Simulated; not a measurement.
# Au4In6Rb, r2SCAN: a self-consistent calculation at fixed positions

Program: an electronic-structure code (development build), plane waves with its own PAW datasets. The cell is a slab in vacuum. It was generated, and needn't be a real material.

## Input

Lengths are in Å, energies in eV and positions fractional. Keys for the starting density, mixing and convergence are left out.

```yaml
crystal:
  lattice:
    - [7.928621, 0.0, 0.0]
    - [4.088699, -7.040623, 0.0]
    - [0.0, 0.0, 19.4580997]
  atoms:
    - { symbol: Au, position: [0.654082, 0.677924, 0.44279036] }
    - { symbol: Au, position: [0.198553, 0.215806, 0.54917207] }
    - { symbol: Au, position: [0.593841, 0.179919, 0.54802953] }
    - { symbol: Au, position: [0.210873, 0.609622, 0.56316392] }
    - { symbol: In, position: [0.821527, 0.80694, 0.55333034] }
    - { symbol: In, position: [0.43512, 0.785952, 0.55195157] }
    - { symbol: In, position: [0.822886, 0.391513, 0.54637596] }
    - { symbol: In, position: [0.463711, 0.471125, 0.43683608] }
    - { symbol: In, position: [0.075571, 0.474871, 0.43866118] }
    - { symbol: In, position: [0.486543, 0.059141, 0.44342484] }
    - { symbol: Rb, position: [0.98953, 0.008077, 0.44603815] }
kpoints:
  mp_grid: { grid: [3, 3, 1], shift: [0.5, 0.5, 0.0] }
magnetization:
  spin_polarized: false
scf:
  occupations: { method: fermi_dirac, width: 0.0176 }
  lower_state_search: "off"
hamiltonian:
  pseudopotentials: { kind: paw }
  xc: r2scan
efield:
  axis: 3
  dipole_correction: true
  amplitude: -0.2
basis:
  ecutwfc: 500
```

## Result

- Free energy: -89601.3989 eV per cell, -8145.5817 eV per atom (its zero depends on the PAW datasets)
- Energy extrapolated to zero smearing: -89601.3959 eV per cell
- Valence electrons: 163
- k-points at the start of the run: 5
- Spin: not polarised

Electrons near each atom are the smooth valence density's integral over a sphere (radii in Å: Au 1.40, In 1.40, Rb 1.40). The spheres may overlap, only waves up to 11 Å⁻¹ are summed, and the values aren't ionic charges.

| Atom | Electrons |
|---|---|
| Au 1 | 17.96 |
| Au 2 | 17.87 |
| Au 3 | 17.89 |
| Au 4 | 17.80 |
| In 5 | 11.48 |
| In 6 | 11.46 |
| In 7 | 11.47 |
| In 8 | 11.39 |
| In 9 | 11.38 |
| In 10 | 11.51 |
| Rb 11 | 7.48 |

Long-wave Fourier components of the smooth valence density, as its integral over the cell times exp(-iG·r), in electrons:

| h k l | d, Å | Re | Im |
|---|---|---|---|
| 0 0 1 | 19.458 | -151 | 6.94 |
| 0 0 2 | 9.729 | 118 | -13.3 |
| 0 1 0 | 7.041 | -16.8 | 0.30 |
| 1 1 0 | 6.961 | -20.6 | 6.12 |
| 1 0 0 | 6.856 | -19.9 | -1.60 |
| 0 1 1 | 6.621 | 17.9 | 3.30 |
| 0 1 -1 | 6.621 | 12.0 | -2.57 |
| 1 1 1 | 6.554 | 14.1 | -2.83 |
| 1 1 -1 | 6.554 | 24.6 | -7.63 |
| 0 0 3 | 6.486 | -72.8 | 18.5 |
| 1 0 1 | 6.467 | 24.0 | 5.29 |
| 1 0 -1 | 6.467 | 13.0 | -3.28 |
| 0 1 2 | 5.704 | -15.7 | -7.35 |
| 0 1 -2 | 5.704 | -4.23 | 3.13 |

This state isn't known to be the ground state.
